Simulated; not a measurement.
# W2BiCuF8, PBE +U: a self-consistent calculation at fixed positions

Program: an electronic-structure code (development build), plane waves with its own PAW datasets. The cell is a known structure type with other elements put in, at an estimated volume, with no exact symmetry. It was generated, and needn't be a real material.

## Input

Lengths are in Å, energies in eV and positions fractional. Keys for the starting density, mixing and convergence are left out.

```yaml
crystal:
  lattice:
    - [6.334187, 0.0, 0.0]
    - [-2.198737, 5.950329, 0.0]
    - [-0.16944, -2.187922, 4.736802]
  atoms:
    - { symbol: W, position: [0.0449, 0.6198, 0.3987] }
    - { symbol: W, position: [0.3816, 0.5812, 0.8943] }
    - { symbol: Bi, position: [0.7119, 0.0995, 0.6489] }
    - { symbol: Cu, position: [0.2125, 0.1007, 0.1463] }
    - { symbol: F, position: [0.167, 0.794, 0.186] }
    - { symbol: F, position: [0.943, 0.847, 0.621] }
    - { symbol: F, position: [0.796, 0.367, 0.119] }
    - { symbol: F, position: [0.204, 0.392, 0.102] }
    - { symbol: F, position: [0.497, 0.365, 0.647] }
    - { symbol: F, position: [0.66, 0.815, 0.096] }
    - { symbol: F, position: [0.047, 0.411, 0.617] }
    - { symbol: F, position: [0.371, 0.792, 0.685] }
kpoints:
  mp_grid: { grid: [3, 4, 4], shift: [0.5, 0.5, 0.0] }
magnetization:
  spin_polarized: false
scf:
  occupations: { method: fermi_dirac, width: 0.0169 }
  lower_state_search: "off"
hamiltonian:
  pseudopotentials: { kind: paw }
  xc: pbe
  hubbard:
    projectors: all-electron-ortho-atomic
    sites: [{ species: Cu, l: d, u_eff: 6.65 }]
basis:
  ecutwfc: 420
```

## Result

- Free energy: -46247.0184 eV per cell, -3853.9182 eV per atom (its zero depends on the PAW datasets)
- Energy extrapolated to zero smearing: -46247.0097 eV per cell
- Valence electrons: 118
- k-points at the start of the run: 24
- Spin: not polarised

Electrons near each atom are the smooth valence density's integral over a sphere (radii in Å: W 1.40, Bi 1.40, Cu 1.40, F 0.96). The spheres may overlap, only waves up to 11 Å⁻¹ are summed, and the values aren't ionic charges.

| Atom | Electrons |
|---|---|
| W 1 | 13.39 |
| W 2 | 13.12 |
| Bi 3 | 12.70 |
| Cu 4 | 18.43 |
| F 5 | 6.82 |
| F 6 | 6.80 |
| F 7 | 6.78 |
| F 8 | 6.78 |
| F 9 | 6.76 |
| F 10 | 6.78 |
| F 11 | 6.75 |
| F 12 | 6.75 |

Eigenvalues of the Hubbard occupation matrices (for one spin):

- Cu 4 3d: 0.97 1.00 1.00 1.00 1.00

Long-wave Fourier components of the smooth valence density, as its integral over the cell times exp(-iG·r), in electrons:

| h k l | d, Å | Re | Im |
|---|---|---|---|
| 1 0 0 | 5.833 | 8.47 | -20.6 |
| 0 1 0 | 5.402 | -3.48 | 2.28 |
| 1 -1 0 | 5.064 | -6.37 | 5.13 |
| 0 0 1 | 4.737 | 5.20 | -2.32 |
| 0 1 -1 | 4.659 | 2.33 | 0.63 |
| 1 0 -1 | 4.076 | 4.75 | 3.63 |
| 1 -1 1 | 3.936 | -1.87 | 0.15 |
| 1 1 -1 | 3.403 | 17.0 | -39.2 |
| 1 0 1 | 3.376 | -23.8 | -30.0 |
| 1 1 0 | 3.365 | 1.98 | 5.40 |
| 2 -1 0 | 3.124 | -14.6 | -24.0 |
| 1 -1 -1 | 3.122 | 33.9 | 9.99 |
| 1 -2 1 | 3.016 | 17.8 | -28.8 |
| 0 1 1 | 2.993 | -0.43 | -8.95 |

This state isn't known to be the ground state.
